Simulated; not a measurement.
# Pd4Pb2Sm4, r2SCAN: a self-consistent calculation at fixed positions

Program: an electronic-structure code (development build), plane waves with its own PAW datasets. The cell is a known structure type with other elements put in, at an estimated volume. It was generated, and needn't be a real material.

## Input

Lengths are in Å, energies in eV and positions fractional. Keys for the starting density, mixing and convergence are left out.

```yaml
crystal:
  lattice:
    - [7.948296, 0.0, 0.0]
    - [0.0, 7.948296, 0.0]
    - [0.0, 0.0, 3.932313]
  atoms:
    - { symbol: Pd, position: [0.3767, 0.8767, 0.0] }
    - { symbol: Pd, position: [0.1233, 0.3767, 0.0] }
    - { symbol: Pd, position: [0.6233, 0.1233, 0.0] }
    - { symbol: Pd, position: [0.8767, 0.6233, 0.0] }
    - { symbol: Pb, position: [0.0, 0.0, 0.0] }
    - { symbol: Pb, position: [0.5, 0.5, 0.0] }
    - { symbol: Sm, position: [0.1778, 0.6778, 0.5] }
    - { symbol: Sm, position: [0.3222, 0.1778, 0.5] }
    - { symbol: Sm, position: [0.8222, 0.3222, 0.5] }
    - { symbol: Sm, position: [0.6778, 0.8222, 0.5] }
kpoints:
  mp_grid: { grid: [3, 3, 5], shift: [0.0, 0.0, 0.5] }
magnetization:
  spin_polarized: false
scf:
  occupations: { method: fermi_dirac }
  lower_state_search: standard
hamiltonian:
  pseudopotentials: { kind: paw }
  xc: r2scan
basis:
  ecutwfc: 500
```

## Result

- Free energy: -84805.5532 eV per cell, -8480.5553 eV per atom (its zero depends on the PAW datasets)
- Energy extrapolated to zero smearing: -84805.2106 eV per cell
- Valence electrons: 164
- k-points at the start of the run: 23 (the crystal's symmetry wasn't imposed)
- Spin: not polarised

Electrons near each atom are the smooth valence density's integral over a sphere (radii in Å: Pd 1.40, Pb 1.40, Sm 1.40). The spheres may overlap, only waves up to 11 Å⁻¹ are summed, and the values aren't ionic charges.

| Atom | Electrons |
|---|---|
| Pd 1 | 17.33 |
| Pd 2 | 17.33 |
| Pd 3 | 17.33 |
| Pd 4 | 17.33 |
| Pb 5 | 12.06 |
| Pb 6 | 12.06 |
| Sm 7 | 13.66 |
| Sm 8 | 13.66 |
| Sm 9 | 13.66 |
| Sm 10 | 13.66 |

Long-wave Fourier components of the smooth valence density, as its integral over the cell times exp(-iG·r), in electrons:

| h k l | d, Å | Re | Im |
|---|---|---|---|
| 1 1 0 | 5.620 | -19.4 | 0.00 |
| 1 -1 0 | 5.620 | -19.4 | 0.00 |
| 0 2 0 | 3.974 | -6.35 | 0.00 |
| 2 0 0 | 3.974 | -6.35 | 0.00 |
| 0 0 1 | 3.932 | 31.8 | 0.01 |
| 1 2 0 | 3.555 | 8.44 | 0.00 |
| 1 -2 0 | 3.555 | -8.44 | 0.00 |
| 2 1 0 | 3.555 | -8.44 | 0.00 |
| 2 -1 0 | 3.555 | 8.44 | 0.00 |
| 1 1 1 | 3.222 | -2.00 | 0.00 |
| 1 1 -1 | 3.222 | -2.00 | 0.00 |
| 1 -1 1 | 3.222 | -2.00 | 0.00 |
| 1 -1 -1 | 3.222 | -2.00 | 0.00 |
| 2 2 0 | 2.810 | 26.3 | 0.00 |

This state isn't known to be the ground state.
